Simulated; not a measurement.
# SrAg, HSE06 with spin-orbit coupling: a self-consistent calculation at fixed positions

Program: an electronic-structure code (development build), plane waves with its own PAW datasets. The cell is a known structure type with other elements put in, at an estimated volume. It was generated, and needn't be a real material.

## Input

Lengths are in Å, energies in eV and positions fractional. Keys for the starting density, mixing and convergence are left out.

```yaml
crystal:
  lattice:
    - [3.716347, 0.0, 0.0]
    - [0.0, 3.716347, 0.0]
    - [0.0, 0.0, 3.531985]
  atoms:
    - { symbol: Sr, position: [0.0, 0.0, 0.0] }
    - { symbol: Ag, position: [0.5, 0.5, 0.5] }
kpoints:
  mp_grid: { grid: [3, 3, 3], shift: [0, 0, 0] }
magnetization:
  noncollinear: true
  spin_orbit: true
scf:
  occupations: { method: fermi_dirac }
hamiltonian:
  pseudopotentials: { kind: paw_fr }
  xc: hse06
basis:
  ecutwfc: 420
```

## Result

The hybrid ran on the mesh above. Its free energy and density were then corrected to a 5×5×5 mesh, by adding the change that a PBE run showed between the two meshes.

- Free energy: -11138.8477 eV per cell, -5569.4238 eV per atom (its zero depends on the PAW datasets)
- Valence electrons: 29
- k-points at the start of the run: 6
- Spin: spinor wavefunctions, with every site's spin moment under 0.01 μB

Electrons near each atom are the smooth valence density's integral over a sphere (radii in Å: Sr 1.40, Ag 1.40). The spheres may overlap, only waves up to 11 Å⁻¹ are summed, and the values aren't ionic charges.

| Atom | Electrons |
|---|---|
| Sr 1 | 8.13 |
| Ag 2 | 18.15 |

Long-wave Fourier components of the smooth valence density, as its integral over the cell times exp(-iG·r), in electrons:

| h k l | d, Å | Re | Im |
|---|---|---|---|
| 0 1 0 | 3.716 | -8.73 | 0.00 |
| 1 0 0 | 3.716 | -8.73 | 0.00 |
| 0 0 1 | 3.532 | -8.60 | 0.00 |
| 1 1 0 | 2.628 | 15.2 | 0.00 |
| 1 -1 0 | 2.628 | 15.2 | 0.00 |
| 0 1 1 | 2.560 | 14.8 | 0.00 |
| 0 1 -1 | 2.560 | 14.8 | 0.00 |
| 1 0 1 | 2.560 | 14.8 | 0.00 |
| 1 0 -1 | 2.560 | 14.8 | 0.00 |
| 1 1 1 | 2.108 | -6.22 | 0.00 |
| 1 1 -1 | 2.108 | -6.22 | 0.00 |
| 1 -1 1 | 2.108 | -6.22 | 0.00 |
| 1 -1 -1 | 2.108 | -6.22 | 0.00 |
| 0 2 0 | 1.858 | 9.37 | 0.00 |

A later search on this cell and these settings reached a state 21 meV per atom lower, so the state above isn't the ground state.
